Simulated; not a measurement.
# S8Ag4Tl2Be2, a composed functional: a self-consistent calculation at fixed positions

Program: an electronic-structure code (development build), plane waves with its own PAW datasets. The cell is a known structure type with other elements put in, then strained and with its atoms displaced. It was generated, and needn't be a real material.

## Input

Lengths are in Å, energies in eV and positions fractional. Keys for the starting density, mixing and convergence are left out.

```yaml
crystal:
  lattice:
    - [5.494676, -0.01027, -0.000815]
    - [2.764159, -8.828394, 0.02067]
    - [0.00109, 0.017212, -7.269183]
  atoms:
    - { symbol: S, position: [0.862506, 0.809063, 0.018915] }
    - { symbol: S, position: [0.891355, 0.784233, 0.501106] }
    - { symbol: S, position: [0.653818, 0.217418, 0.009768] }
    - { symbol: S, position: [0.63378, 0.222715, 0.497774] }
    - { symbol: S, position: [0.444303, 0.567034, 0.726246] }
    - { symbol: S, position: [0.044832, 0.428968, 0.263669] }
    - { symbol: S, position: [0.284191, 0.96806, 0.778039] }
    - { symbol: S, position: [0.245183, 0.008199, 0.276235] }
    - { symbol: Ag, position: [0.104148, 0.799083, 0.746847] }
    - { symbol: Ag, position: [0.899377, 0.225363, 0.274762] }
    - { symbol: Ag, position: [0.532987, 0.982371, 0.023113] }
    - { symbol: Ag, position: [0.545362, 0.009234, 0.491813] }
    - { symbol: Tl, position: [0.108264, 0.36034, 0.762834] }
    - { symbol: Tl, position: [0.442305, 0.646663, 0.240579] }
    - { symbol: Be, position: [0.606399, 0.781586, 0.750508] }
    - { symbol: Be, position: [0.383618, 0.230184, 0.226547] }
kpoints:
  mp_grid: { grid: [4, 2, 3], shift: [0.0, 0.0, 0.0] }
magnetization:
  spin_polarized: false
scf:
  occupations: { method: fermi_dirac, width: 0.0894 }
  lower_state_search: "off"
hamiltonian:
  pseudopotentials: { kind: paw }
  xc:
    exchange: { pbe: { weight: 1.0, kappa: 1.26, mu: 0.1163 } }
    correlation: { pbe: { weight: 1.0, beta: 0.0445 } }
basis:
  ecutwfc: 420
```

## Result

- Free energy: -59902.8421 eV per cell, -3743.9276 eV per atom (its zero depends on the PAW datasets)
- Energy extrapolated to zero smearing: -59902.6965 eV per cell
- Valence electrons: 154
- k-points at the start of the run: 14
- Spin: not polarised

Electrons near each atom are the smooth valence density's integral over a sphere (radii in Å: S 1.32, Ag 1.40, Tl 1.40, Be 1.31). The spheres may overlap, only waves up to 11 Å⁻¹ are summed, and the values aren't ionic charges.

| Atom | Electrons |
|---|---|
| S 1 | 5.63 |
| S 2 | 5.42 |
| S 3 | 5.30 |
| S 4 | 5.54 |
| S 5 | 5.15 |
| S 6 | 5.27 |
| S 7 | 5.71 |
| S 8 | 5.47 |
| Ag 9 | 18.73 |
| Ag 10 | 18.59 |
| Ag 11 | 18.73 |
| Ag 12 | 18.50 |
| Tl 13 | 11.09 |
| Tl 14 | 11.09 |
| Be 15 | 1.83 |
| Be 16 | 1.93 |

Long-wave Fourier components of the smooth valence density, as its integral over the cell times exp(-iG·r), in electrons:

| h k l | d, Å | Re | Im |
|---|---|---|---|
| 0 1 0 | 8.823 | 35.8 | 0.97 |
| 0 0 1 | 7.269 | -2.62 | -4.28 |
| 0 1 -1 | 5.623 | 23.3 | 5.91 |
| 0 1 1 | 5.597 | -22.7 | 3.19 |
| 1 1 0 | 5.252 | -8.19 | 2.36 |
| 1 0 0 | 5.241 | -8.90 | -0.72 |
| 0 2 0 | 4.412 | -4.15 | 8.95 |
| 1 1 -1 | 4.259 | 17.3 | 1.20 |
| 1 1 1 | 4.255 | -23.3 | -6.69 |
| 1 0 1 | 4.255 | 18.4 | 7.71 |
| 1 0 -1 | 4.248 | -23.1 | -11.8 |
| 1 2 0 | 4.023 | -37.9 | 15.6 |
| 1 -1 0 | 4.008 | -38.5 | 15.5 |
| 0 2 -1 | 3.779 | 27.1 | 6.42 |

This state isn't known to be the ground state.
